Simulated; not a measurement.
# ZrP2O8, a composed functional: a self-consistent calculation at fixed positions

Program: an electronic-structure code (development build), plane waves with its own PAW datasets. The cell is a crystal's, with a point defect. It was generated, and needn't be a real material.

## Input

Lengths are in Å, energies in eV and positions fractional. Keys for the starting density, mixing and convergence are left out.

```yaml
crystal:
  lattice:
    - [4.534339, -0.12661, 0.091652]
    - [-0.183845, 6.691873, -0.004157]
    - [-0.388385, 0.010553, 4.385717]
  atoms:
    - { symbol: Zr, position: [0.150704, 0.249854, 0.172451] }
    - { symbol: P, position: [0.382699, 0.756019, 0.294791] }
    - { symbol: P, position: [0.633024, 0.267069, 0.708931] }
    - { symbol: O, position: [0.695759, 0.744827, 0.237657] }
    - { symbol: O, position: [0.323488, 0.255877, 0.772705] }
    - { symbol: O, position: [0.598448, 0.252917, 0.361028] }
    - { symbol: O, position: [0.397956, 0.747463, 0.614183] }
    - { symbol: O, position: [0.20711, 0.575209, 0.172345] }
    - { symbol: O, position: [0.794726, 0.077478, 0.832675] }
    - { symbol: O, position: [0.794529, 0.423397, 0.826572] }
    - { symbol: O, position: [0.205501, 0.923897, 0.172086] }
kpoints:
  mp_grid: { grid: [4, 3, 4], shift: [0.0, 0.0, 0.5] }
magnetization:
  spin_polarized: false
scf:
  occupations: { method: fermi_dirac }
  lower_state_search: "off"
hamiltonian:
  pseudopotentials: { kind: paw }
  xc: { exchange: r2scan, correlation: pbe }
total_charge: -1
basis:
  ecutwfc: 500
```

## Result

- Free energy: -10257.0489 eV per cell, -932.4590 eV per atom (its zero depends on the PAW datasets)
- Energy extrapolated to zero smearing: -10256.9818 eV per cell
- Valence electrons: 71
- k-points at the start of the run: 24
- Spin: not polarised

Electrons near each atom are the smooth valence density's integral over a sphere (radii in Å: Zr 1.40, P 1.39, O 0.95). The spheres may overlap, only waves up to 11 Å⁻¹ are summed, and the values aren't ionic charges.

| Atom | Electrons |
|---|---|
| Zr 1 | 9.97 |
| P 2 | 11.47 |
| P 3 | 11.58 |
| O 4 | 5.87 |
| O 5 | 6.16 |
| O 6 | 6.02 |
| O 7 | 5.98 |
| O 8 | 6.01 |
| O 9 | 5.89 |
| O 10 | 6.20 |
| O 11 | 5.99 |

Long-wave Fourier components of the smooth valence density, as its integral over the cell times exp(-iG·r), in electrons:

| h k l | d, Å | Re | Im |
|---|---|---|---|
| 0 1 0 | 6.684 | -0.86 | -9.63 |
| 1 0 0 | 4.520 | -6.23 | -6.10 |
| 0 0 1 | 4.393 | 6.33 | -7.55 |
| 1 -1 0 | 3.844 | -2.76 | 3.52 |
| 0 1 1 | 3.672 | 9.32 | -4.80 |
| 0 1 -1 | 3.670 | -8.79 | -4.05 |
| 1 1 0 | 3.652 | 3.50 | -3.78 |
| 0 2 0 | 3.342 | -18.0 | 0.60 |
| 1 0 -1 | 3.263 | 20.5 | 0.85 |
| 1 0 1 | 3.048 | -0.37 | -4.82 |
| 1 -1 -1 | 2.980 | 2.45 | 5.42 |
| 1 1 -1 | 2.887 | -2.30 | -5.10 |
| 1 -1 1 | 2.813 | 4.09 | -2.81 |
| 1 -2 0 | 2.761 | 11.4 | 4.17 |

This state isn't known to be the ground state.
